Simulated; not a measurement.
# Se4Lu4, r2SCAN: a self-consistent calculation at fixed positions

Program: an electronic-structure code (development build), plane waves with its own PAW datasets. The cell is strained, with displaced atoms. It was generated, and needn't be a real material.

## Input

Lengths are in Å, energies in eV and positions fractional. Keys for the starting density, mixing and convergence are left out.

```yaml
crystal:
  lattice:
    - [-2.826439, -0.002376, 2.797006]
    - [2.826243, -5.66916, 2.801562]
    - [2.91232, 5.750487, 2.878137]
  atoms:
    - { symbol: Se, position: [0.011975, 0.244938, 0.75935] }
    - { symbol: Se, position: [0.993055, 0.751684, 0.273095] }
    - { symbol: Se, position: [0.501568, 0.252205, 0.23931] }
    - { symbol: Se, position: [0.494921, 0.762186, 0.772436] }
    - { symbol: Lu, position: [0.981663, 0.998392, 0.002202] }
    - { symbol: Lu, position: [0.996728, 0.501359, 0.511487] }
    - { symbol: Lu, position: [0.497165, 0.994436, 0.492052] }
    - { symbol: Lu, position: [0.517862, 0.513165, 0.002573] }
kpoints:
  mp_grid: { grid: [5, 3, 3], shift: [0.0, 0.0, 0.5] }
magnetization:
  spin_polarized: false
scf:
  occupations: { method: fermi_dirac }
  lower_state_search: "off"
hamiltonian:
  pseudopotentials: { kind: paw }
  xc: r2scan
basis:
  ecutwfc: 500
```

## Result

- Free energy: -80901.2111 eV per cell, -10112.6514 eV per atom (its zero depends on the PAW datasets)
- Energy extrapolated to zero smearing: -80901.1469 eV per cell
- Valence electrons: 164
- k-points at the start of the run: 23
- Spin: not polarised

Electrons near each atom are the smooth valence density's integral over a sphere (radii in Å: Se 1.40, Lu 1.40). The spheres may overlap, only waves up to 11 Å⁻¹ are summed, and the values aren't ionic charges.

| Atom | Electrons |
|---|---|
| Se 1 | 15.24 |
| Se 2 | 15.30 |
| Se 3 | 15.25 |
| Se 4 | 15.30 |
| Lu 5 | 22.92 |
| Lu 6 | 22.83 |
| Lu 7 | 22.88 |
| Lu 8 | 22.87 |

Long-wave Fourier components of the smooth valence density, as its integral over the cell times exp(-iG·r), in electrons:

| h k l | d, Å | Re | Im |
|---|---|---|---|
| 0 0 1 | 6.655 | 1.88 | -0.16 |
| 0 1 0 | 6.530 | 1.61 | 3.07 |
| 0 1 -1 | 5.709 | 0.11 | 0.30 |
| 0 1 1 | 4.036 | 0.27 | -1.65 |
| 1 0 0 | 3.976 | -0.05 | 3.86 |
| 0 1 -2 | 3.470 | 5.89 | -1.61 |
| 1 0 -1 | 3.427 | -5.36 | 1.49 |
| 0 2 -1 | 3.416 | -1.14 | -3.46 |
| 1 -1 0 | 3.408 | 0.60 | 1.06 |
| 1 0 1 | 3.400 | -1.52 | 6.47 |
| 1 1 0 | 3.384 | -1.60 | -2.45 |
| 0 0 2 | 3.327 | 27.0 | 4.54 |
| 0 2 0 | 3.265 | 25.7 | -0.06 |
| 1 1 -1 | 3.264 | 25.6 | -1.44 |

This state isn't known to be the ground state.
